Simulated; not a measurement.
# Na2As4In2K4, a composed functional: a self-consistent calculation at fixed positions

Program: an electronic-structure code (development build), plane waves with its own PAW datasets. The cell matches entry 8104488 of the Crystallography Open Database, at 1.021 times its volume per atom.

## Input

Lengths are in Å, energies in eV and positions fractional. Keys for the starting density, mixing and convergence are left out.

```yaml
crystal:
  lattice:
    - [-3.40942434, 7.69813161, 3.41546683]
    - [3.40942434, -7.69813161, 3.41546683]
    - [3.40942434, 7.69813161, -3.41546683]
  atoms:
    - { symbol: Na, position: [0.25, 0.25, 0.0] }
    - { symbol: Na, position: [0.75, 0.75, 0.0] }
    - { symbol: As, position: [0.60102, 0.2161, 0.81712] }
    - { symbol: As, position: [0.39898, 0.7839, 0.18288] }
    - { symbol: As, position: [0.89898, 0.7161, 0.61508] }
    - { symbol: As, position: [0.10102, 0.2839, 0.38492] }
    - { symbol: In, position: [0.75, 0.25, 0.5] }
    - { symbol: In, position: [0.25, 0.75, 0.5] }
    - { symbol: K, position: [0.8239, 0.23903, 0.06293] }
    - { symbol: K, position: [0.1761, 0.76097, 0.93707] }
    - { symbol: K, position: [0.6761, 0.73903, 0.41513] }
    - { symbol: K, position: [0.3239, 0.26097, 0.58487] }
kpoints:
  mp_grid: { grid: [3, 4, 3], shift: [0.5, 0.5, 0.5] }
magnetization:
  spin_polarized: false
scf:
  occupations: { method: fermi_dirac }
  lower_state_search: "off"
hamiltonian:
  pseudopotentials: { kind: paw }
  xc: { exchange: r2scan, correlation: pbe }
basis:
  ecutwfc: 500
```

## Result

- Free energy: -39834.9633 eV per cell, -3319.5803 eV per atom (its zero depends on the PAW datasets)
- Energy extrapolated to zero smearing: -39834.9633 eV per cell
- Valence electrons: 140
- k-points at the start of the run: 18
- Spin: not polarised

Electrons near each atom are the smooth valence density's integral over a sphere (radii in Å: Na 1.40, As 1.40, In 1.40, K 1.40). The spheres may overlap, only waves up to 11 Å⁻¹ are summed, and the values aren't ionic charges.

| Atom | Electrons |
|---|---|
| Na 1 | 8.30 |
| Na 2 | 8.30 |
| As 3 | 14.06 |
| As 4 | 14.06 |
| As 5 | 14.06 |
| As 6 | 14.06 |
| In 7 | 11.40 |
| In 8 | 11.40 |
| K 9 | 7.83 |
| K 10 | 7.83 |
| K 11 | 7.83 |
| K 12 | 7.83 |

Long-wave Fourier components of the smooth valence density, as its integral over the cell times exp(-iG·r), in electrons:

| h k l | d, Å | Re | Im |
|---|---|---|---|
| 1 -1 1 | 7.698 | 38.1 | 0.00 |
| 0 0 1 | 6.235 | -14.4 | 0.00 |
| 1 -1 0 | 6.235 | -14.4 | 0.00 |
| 1 -1 2 | 4.101 | -1.98 | 0.00 |
| 2 -2 1 | 4.101 | -1.98 | 0.00 |
| 1 -2 1 | 4.089 | 25.0 | 0.00 |
| 1 0 1 | 4.089 | -25.0 | 0.00 |
| 0 1 -2 | 4.089 | -25.0 | 0.00 |
| 2 -1 0 | 4.089 | 25.0 | 0.00 |
| 2 -2 2 | 3.849 | -13.0 | 0.00 |
| 1 1 -1 | 3.416 | 35.9 | 0.00 |
| 1 -1 -1 | 3.409 | -31.4 | 0.00 |
| 0 2 -2 | 3.122 | -29.5 | 0.00 |
| 2 0 0 | 3.122 | -29.5 | 0.00 |

This state isn't known to be the ground state.
